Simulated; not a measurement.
# Cr2F4, r2SCAN +U with spin-orbit coupling: a self-consistent calculation at fixed positions

Program: an electronic-structure code (development build), plane waves with its own PAW datasets. The cell is a known structure type with other elements put in, at an estimated volume. It was generated, and needn't be a real material.

## Input

Lengths are in Å, energies in eV and positions fractional. Keys for the starting density, mixing and convergence are left out.

```yaml
crystal:
  lattice:
    - [4.70235, 0.0, 0.0]
    - [0.0, 4.70235, 0.0]
    - [0.0, 0.0, 3.118517]
  atoms:
    - { symbol: Cr, position: [0.0, 0.0, 0.0], spin: 3, spin_axis: [0.0, 0.0, 1.0] }
    - { symbol: Cr, position: [0.5, 0.5, 0.5], spin: 3, spin_axis: [0.0, 0.0, 1.0] }
    - { symbol: F, position: [0.30356, 0.30356, 0.0] }
    - { symbol: F, position: [0.19644, 0.80356, 0.5] }
    - { symbol: F, position: [0.69644, 0.69644, 0.0] }
    - { symbol: F, position: [0.80356, 0.19644, 0.5] }
kpoints:
  mp_grid: { grid: [4, 4, 6], shift: [0.0, 0.0, 0.5] }
magnetization:
  noncollinear: true
  spin_orbit: true
scf:
  occupations: { method: fermi_dirac, width: 0.0433 }
hamiltonian:
  pseudopotentials: { kind: paw_fr }
  xc: r2scan
  hubbard:
    projectors: all-electron-ortho-atomic
    sites: [{ species: Cr, l: d, u_eff: 1.68 }]
basis:
  ecutwfc: 500
```

## Result

- Free energy: -10005.0836 eV per cell, -1667.5139 eV per atom (its zero depends on the PAW datasets)
- Energy extrapolated to zero smearing: -10005.0836 eV per cell
- Valence electrons: 56
- k-points at the start of the run: 18
- Spin: spinor wavefunctions
- Total spin moment of the cell: about (0.0, 0.0, 8.0) μB

Electrons near each atom are the smooth valence density's integral over a sphere (radii in Å: Cr 1.40, F 0.96). The spheres may overlap, only waves up to 11 Å⁻¹ are summed, and the values aren't ionic charges. The spin moments are the program's own, under a smooth weight round each atom that overlaps its neighbours', so an atom can show some of a neighbour's spin and they needn't add up to the total.

| Atom | Electrons | Spin moment (x, y, z), μB |
|---|---|---|
| Cr 1 | 13.54 | 0.00, 0.00, 3.42 |
| Cr 2 | 13.54 | 0.00, 0.00, 3.42 |
| F 3 | 6.82 | 0.00, 0.00, 0.48 |
| F 4 | 6.82 | 0.00, 0.00, 0.48 |
| F 5 | 6.82 | 0.00, 0.00, 0.48 |
| F 6 | 6.82 | 0.00, 0.00, 0.48 |

Eigenvalues of the Hubbard occupation matrices (spin and orbital together):

- Cr 1 3d: 0.03 0.04 0.04 0.09 0.11 0.17 0.97 0.99 0.99 0.99
- Cr 2 3d: 0.03 0.04 0.04 0.09 0.11 0.17 0.97 0.99 0.99 0.99

Long-wave Fourier components of the smooth valence density, as the integral over the cell of the density times exp(-iG·r), in electrons:

| h k l | d, Å | Re | Im |
|---|---|---|---|
| 1 1 0 | 3.325 | 22.3 | 0.00 |
| 1 -1 0 | 3.325 | 22.3 | 0.00 |
| 0 1 1 | 2.599 | 10.4 | 0.00 |
| 0 1 -1 | 2.599 | 10.4 | 0.00 |
| 1 0 1 | 2.599 | 10.4 | 0.00 |
| 1 0 -1 | 2.599 | 10.4 | 0.00 |
| 0 2 0 | 2.351 | 1.22 | 0.00 |
| 2 0 0 | 2.351 | 1.22 | 0.00 |
| 1 1 1 | 2.275 | -16.2 | 0.00 |
| 1 1 -1 | 2.275 | -16.2 | 0.00 |
| 1 -1 1 | 2.275 | 16.2 | 0.00 |
| 1 -1 -1 | 2.275 | 16.2 | 0.00 |
| 1 2 0 | 2.103 | 10.1 | 0.00 |
| 1 -2 0 | 2.103 | -10.1 | 0.00 |

This state isn't known to be the ground state.
